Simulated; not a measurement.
# IrNa2, LDA with spin-orbit coupling: a self-consistent calculation at fixed positions

Program: an electronic-structure code (development build), plane waves with its own PAW datasets. The cell is a known structure type with other elements put in, at an estimated volume. It was generated, and needn't be a real material.

## Input

Lengths are in Å, energies in eV and positions fractional. Keys for the starting density, mixing and convergence are left out.

```yaml
crystal:
  lattice:
    - [0.0, 2.90369746, 2.90369746]
    - [2.90369746, 0.0, 2.90369746]
    - [2.90369746, 2.90369746, 0.0]
  atoms:
    - { symbol: Ir, position: [0.0, 0.0, 0.0], spin: 1, spin_axis: [0.0, 0.70711, 0.70711] }
    - { symbol: Na, position: [0.25, 0.25, 0.25] }
    - { symbol: Na, position: [0.75, 0.75, 0.75] }
kpoints:
  mp_grid: { grid: [5, 5, 5], shift: [0.0, 0.0, 0.0] }
magnetization:
  noncollinear: true
  spin_orbit: true
scf:
  occupations: { method: fermi_dirac }
hamiltonian:
  pseudopotentials: { kind: paw_fr }
  xc: lda
basis:
  ecutwfc: 420
```

## Result

- Free energy: -14622.2818 eV per cell, -4874.0939 eV per atom (its zero depends on the PAW datasets)
- Energy extrapolated to zero smearing: -14622.2012 eV per cell
- Valence electrons: 35
- k-points at the start of the run: 27
- Spin: spinor wavefunctions
- Total spin moment of the cell: about (0.0, 0.1, 0.1) μB

Electrons near each atom are the smooth valence density's integral over a sphere (radii in Å: Ir 1.40, Na 1.40). The spheres may overlap, only waves up to 11 Å⁻¹ are summed, and the values aren't ionic charges. The spin moments are the program's own, under a smooth weight round each atom that overlaps its neighbours', so an atom can show some of a neighbour's spin and they needn't add up to the total.

| Atom | Electrons | Spin moment (x, y, z), μB |
|---|---|---|
| Ir 1 | 16.02 | 0.00, 0.03, 0.03 |
| Na 2 | 8.99 | 0.00, 0.00, 0.00 |
| Na 3 | 8.99 | 0.00, 0.00, 0.00 |

Long-wave Fourier components of the smooth valence density, as its integral over the cell times exp(-iG·r), in electrons:

| h k l | d, Å | Re | Im |
|---|---|---|---|
| 0 0 1 | 3.353 | 11.1 | 0.00 |
| 0 1 0 | 3.353 | 11.1 | 0.00 |
| 1 0 0 | 3.353 | 11.1 | 0.00 |
| 1 1 1 | 3.353 | 11.1 | 0.00 |
| 0 1 1 | 2.904 | -3.39 | 0.00 |
| 1 0 1 | 2.904 | -3.39 | 0.00 |
| 1 1 0 | 2.904 | -3.39 | 0.00 |
| 0 1 -1 | 2.053 | 16.8 | 0.00 |
| 1 0 -1 | 2.053 | 16.8 | 0.00 |
| 1 1 2 | 2.053 | 16.8 | 0.00 |
| 1 -1 0 | 2.053 | 16.8 | 0.00 |
| 1 2 1 | 2.053 | 16.8 | 0.00 |
| 2 1 1 | 2.053 | 16.8 | 0.00 |
| 0 1 2 | 1.751 | 4.34 | 0.00 |

This state isn't known to be the ground state.
